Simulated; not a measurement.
# CsS2, r2SCAN0: a self-consistent calculation at fixed positions

Program: an electronic-structure code (development build), plane waves with its own PAW datasets. The cell is a crystal's, with a point defect. It was generated, and needn't be a real material.

## Input

Lengths are in Å, energies in eV and positions fractional. Keys for the starting density, mixing and convergence are left out.

```yaml
crystal:
  lattice:
    - [2.034291, 3.501739, -0.045266]
    - [-2.018676, 3.492723, 0.006697]
    - [-2.125019, 1.117891, 7.997259]
  atoms:
    - { symbol: Cs, position: [0.053292, 0.877538, 0.039455] }
    - { symbol: S, position: [0.177002, 0.604201, 0.656583] }
    - { symbol: S, position: [0.787117, 0.422054, 0.323739] }
kpoints:
  mp_grid: { grid: [3, 3, 1], shift: [0, 0, 0] }
magnetization:
  spin_polarized: false
scf:
  occupations: { method: gaussian, width: 0.0128 }
hamiltonian:
  pseudopotentials: { kind: paw }
  xc: r2scan0
basis:
  ecutwfc: 500
```

## Result

The hybrid ran on the mesh above. Its free energy and density were then corrected to a 5×5×3 mesh, by adding the change that an r2SCAN run showed between the two meshes.

- Free energy: -7493.5904 eV per cell, -2497.8635 eV per atom (its zero depends on the PAW datasets)
- Valence electrons: 21
- k-points at the start of the run: 5
- Spin: not polarised

Electrons near each atom are the smooth valence density's integral over a sphere (radii in Å: Cs 1.40, S 1.32). The spheres may overlap, only waves up to 11 Å⁻¹ are summed, and the values aren't ionic charges.

| Atom | Electrons |
|---|---|
| Cs 1 | 6.70 |
| S 2 | 4.73 |
| S 3 | 4.88 |

Long-wave Fourier components of the smooth valence density, as its integral over the cell times exp(-iG·r), in electrons:

| h k l | d, Å | Re | Im |
|---|---|---|---|
| 0 0 1 | 7.975 | 1.68 | -2.19 |
| 0 0 2 | 3.988 | 0.21 | -2.54 |
| 0 1 1 | 3.471 | 3.00 | 1.96 |
| 1 1 0 | 3.466 | 4.89 | 1.69 |
| 1 0 0 | 3.462 | 5.69 | -0.93 |
| 1 0 -1 | 3.396 | -2.09 | -0.64 |
| 1 1 1 | 3.347 | -2.10 | 0.15 |
| 0 1 0 | 3.344 | -2.45 | 2.93 |
| 0 1 2 | 3.043 | 7.44 | 1.05 |
| 1 1 -1 | 3.033 | 6.20 | 1.75 |
| 1 0 1 | 2.993 | 5.80 | -1.13 |
| 1 0 -2 | 2.869 | 5.41 | 0.35 |
| 1 1 2 | 2.809 | 5.65 | 0.39 |
| 0 1 -1 | 2.803 | 5.26 | 1.52 |

A later search on this cell and these settings reached a state 14 meV per atom lower, so the state above isn't the ground state.
